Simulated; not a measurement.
# GeS4SrLi2, r2SCAN: a self-consistent calculation at fixed positions

Program: an electronic-structure code (development build), plane waves with its own PAW datasets. The cell is strained, with displaced atoms. It was generated, and needn't be a real material.

## Input

Lengths are in Å, energies in eV and positions fractional. Keys for the starting density, mixing and convergence are left out.

```yaml
crystal:
  lattice:
    - [-3.238611, 3.234039, 3.869331]
    - [3.169496, -3.208315, 3.789286]
    - [3.232622, 3.202327, -3.84762]
  atoms:
    - { symbol: Ge, position: [0.542669, 0.505558, 0.027049] }
    - { symbol: S, position: [0.188253, 0.548687, 0.040261] }
    - { symbol: S, position: [0.472641, 0.489378, 0.601546] }
    - { symbol: S, position: [0.498226, 0.162654, 0.933674] }
    - { symbol: S, position: [0.867905, 0.875974, 0.369722] }
    - { symbol: Sr, position: [0.042103, 0.996317, 0.029322] }
    - { symbol: Li, position: [0.722652, 0.188226, 0.435301] }
    - { symbol: Li, position: [0.253301, 0.735546, 0.474358] }
kpoints:
  mp_grid: { grid: [4, 4, 4], shift: [0.0, 0.0, 0.5] }
magnetization:
  spin_polarized: false
scf:
  occupations: { method: methfessel_paxton, width: 0.0485 }
  lower_state_search: "off"
hamiltonian:
  pseudopotentials: { kind: paw }
  xc: r2scan
basis:
  ecutwfc: 500
```

## Result

- Free energy: -11899.6716 eV per cell, -1487.4590 eV per atom (its zero depends on the PAW datasets)
- Energy extrapolated to zero smearing: -11899.6716 eV per cell
- Valence electrons: 54
- k-points at the start of the run: 32
- Spin: not polarised

Electrons near each atom are the smooth valence density's integral over a sphere (radii in Å: Ge 1.40, S 1.32, Sr 1.40, Li 1.40). The spheres may overlap, only waves up to 11 Å⁻¹ are summed, and the values aren't ionic charges.

| Atom | Electrons |
|---|---|
| Ge 1 | 14.23 |
| S 2 | 5.50 |
| S 3 | 5.43 |
| S 4 | 6.00 |
| S 5 | 5.64 |
| Sr 6 | 8.01 |
| Li 7 | 2.84 |
| Li 8 | 3.24 |

Long-wave Fourier components of the smooth valence density, as its integral over the cell times exp(-iG·r), in electrons:

| h k l | d, Å | Re | Im |
|---|---|---|---|
| 1 0 -1 | 4.956 | -7.56 | 2.05 |
| 1 0 0 | 4.943 | -9.28 | -0.53 |
| 0 1 -1 | 4.911 | -9.91 | -1.23 |
| 0 1 0 | 4.868 | -7.37 | 1.16 |
| 1 -1 0 | 4.543 | 16.8 | -3.48 |
| 0 0 1 | 4.535 | 15.3 | -4.33 |
| 1 1 -1 | 3.829 | 5.56 | -0.15 |
| 1 -1 1 | 3.218 | 11.2 | -6.80 |
| 1 -1 -1 | 3.201 | 8.96 | -2.76 |
| 2 0 -1 | 2.953 | 14.7 | -12.9 |
| 1 1 -2 | 2.937 | 19.5 | 7.22 |
| 1 1 0 | 2.914 | 17.5 | 5.27 |
| 0 2 -1 | 2.903 | 13.8 | -3.38 |
| 2 -1 0 | 2.706 | -2.84 | 7.27 |

This state isn't known to be the ground state.
